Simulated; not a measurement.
# NS2Br6Re, RPBE: a self-consistent calculation at fixed positions

Program: an electronic-structure code (development build), plane waves with its own PAW datasets. The cell is a slab in vacuum. It was generated, and needn't be a real material.

## Input

Lengths are in Å, energies in eV and positions fractional. Keys for the starting density, mixing and convergence are left out.

```yaml
crystal:
  lattice:
    - [7.100428, 0.0, 0.0]
    - [2.658062, -6.892169, 0.0]
    - [0.0, 0.0, 14.176294]
  atoms:
    - { symbol: "N", position: [0.215004, 0.213565, 0.291622] }
    - { symbol: S, position: [0.035368, 0.410271, 0.290381] }
    - { symbol: S, position: [0.405051, 0.028767, 0.287146] }
    - { symbol: Br, position: [0.621868, 0.207127, 0.09511] }
    - { symbol: Br, position: [0.204498, 0.610531, 0.091274] }
    - { symbol: Re, position: [0.909892, 0.909836, 0.090187] }
    - { symbol: Br, position: [0.107639, 0.107216, 0.072054] }
    - { symbol: Br, position: [0.518595, 0.506215, 0.325529] }
    - { symbol: Br, position: [0.934346, 0.917602, 0.256103] }
    - { symbol: Br, position: [0.7083, 0.704847, 0.120913] }
kpoints:
  mp_grid: { grid: [3, 3, 1], shift: [0.0, 0.0, 0.0] }
magnetization:
  spin_polarized: false
scf:
  occupations: { method: fermi_dirac }
  lower_state_search: "off"
hamiltonian:
  pseudopotentials: { kind: paw }
  xc: rpbe
basis:
  ecutwfc: 420
```

## Result

- Free energy: -29812.9443 eV per cell, -2981.2944 eV per atom (its zero depends on the PAW datasets)
- Energy extrapolated to zero smearing: -29812.7712 eV per cell
- Valence electrons: 74
- k-points at the start of the run: 5
- Spin: not polarised

Electrons near each atom are the smooth valence density's integral over a sphere (radii in Å: N 1.02, S 1.32, Br 1.40, Re 1.40). The spheres may overlap, only waves up to 11 Å⁻¹ are summed, and the values aren't ionic charges.

| Atom | Electrons |
|---|---|
| N 1 | 5.27 |
| S 2 | 5.67 |
| S 3 | 5.72 |
| Br 4 | 6.11 |
| Br 5 | 6.09 |
| Re 6 | 13.65 |
| Br 7 | 6.15 |
| Br 8 | 5.92 |
| Br 9 | 6.14 |
| Br 10 | 6.08 |

Long-wave Fourier components of the smooth valence density, as its integral over the cell times exp(-iG·r), in electrons:

| h k l | d, Å | Re | Im |
|---|---|---|---|
| 0 0 1 | 14.176 | 26.9 | -51.4 |
| 0 0 2 | 7.088 | -8.14 | -21.2 |
| 0 1 0 | 6.892 | 11.7 | 2.20 |
| 1 0 0 | 6.625 | 12.3 | 2.07 |
| 0 1 1 | 6.198 | 11.8 | 0.32 |
| 0 1 -1 | 6.198 | 11.3 | 13.2 |
| 1 0 1 | 6.002 | 11.9 | -0.11 |
| 1 0 -1 | 6.002 | 11.6 | 13.5 |
| 1 1 0 | 5.968 | 2.99 | 11.0 |
| 1 1 1 | 5.500 | 11.8 | 13.1 |
| 1 1 -1 | 5.500 | 0.80 | 10.9 |
| 0 1 2 | 4.941 | 12.2 | -7.55 |
| 0 1 -2 | 4.941 | -7.15 | 15.8 |
| 1 0 2 | 4.840 | 12.5 | -7.17 |

This state isn't known to be the ground state.
